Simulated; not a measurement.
# CaTl3, r2SCAN: a self-consistent calculation at fixed positions

Program: an electronic-structure code (development build), plane waves with its own PAW datasets. The cell is a known structure type with other elements put in, then strained and with its atoms displaced. It was generated, and needn't be a real material.

## Input

Lengths are in Å, energies in eV and positions fractional. Keys for the starting density, mixing and convergence are left out.

```yaml
crystal:
  lattice:
    - [4.883351, -0.012911, -0.036946]
    - [-0.012911, 4.926513, -0.034186]
    - [-0.036946, -0.034186, 4.894865]
  atoms:
    - { symbol: Ca, position: [0.010196, 0.993603, 0.997266] }
    - { symbol: Tl, position: [0.01001, 0.486985, 0.501277] }
    - { symbol: Tl, position: [0.500077, 0.001953, 0.494316] }
    - { symbol: Tl, position: [0.518199, 0.502437, 0.007171] }
kpoints:
  mp_grid: { grid: [4, 4, 4], shift: [0.0, 0.5, 0.5] }
magnetization:
  spin_polarized: false
scf:
  occupations: { method: fermi_dirac }
  lower_state_search: "off"
hamiltonian:
  pseudopotentials: { kind: paw }
  xc: r2scan
basis:
  ecutwfc: 500
```

## Result

- Free energy: -36198.5004 eV per cell, -9049.6251 eV per atom (its zero depends on the PAW datasets)
- Energy extrapolated to zero smearing: -36198.4480 eV per cell
- Valence electrons: 49
- k-points at the start of the run: 32
- Spin: not polarised

Electrons near each atom are the smooth valence density's integral over a sphere (radii in Å: Ca 1.40, Tl 1.40). The spheres may overlap, only waves up to 11 Å⁻¹ are summed, and the values aren't ionic charges.

| Atom | Electrons |
|---|---|
| Ca 1 | 8.35 |
| Tl 2 | 11.28 |
| Tl 3 | 11.28 |
| Tl 4 | 11.28 |

Long-wave Fourier components of the smooth valence density, as the integral over the cell of the density times exp(-iG·r), in electrons:

| h k l | d, Å | Re | Im |
|---|---|---|---|
| 0 1 0 | 4.926 | -2.45 | -0.48 |
| 0 0 1 | 4.894 | -2.47 | -0.60 |
| 1 0 0 | 4.883 | -2.39 | 0.03 |
| 0 1 -1 | 3.496 | -1.88 | 1.01 |
| 1 0 -1 | 3.483 | -1.83 | 0.20 |
| 1 -1 0 | 3.477 | -1.82 | -0.37 |
| 1 1 0 | 3.458 | -1.89 | -1.23 |
| 0 1 1 | 3.448 | -1.85 | 1.22 |
| 1 0 1 | 3.431 | -1.70 | 1.80 |
| 1 1 -1 | 2.852 | 24.8 | -0.91 |
| 1 -1 -1 | 2.836 | 24.6 | -2.02 |
| 1 -1 1 | 2.833 | 24.5 | -2.06 |
| 1 1 1 | 2.797 | 24.2 | -0.93 |
| 0 2 0 | 2.463 | 20.7 | 0.95 |

This state isn't known to be the ground state.
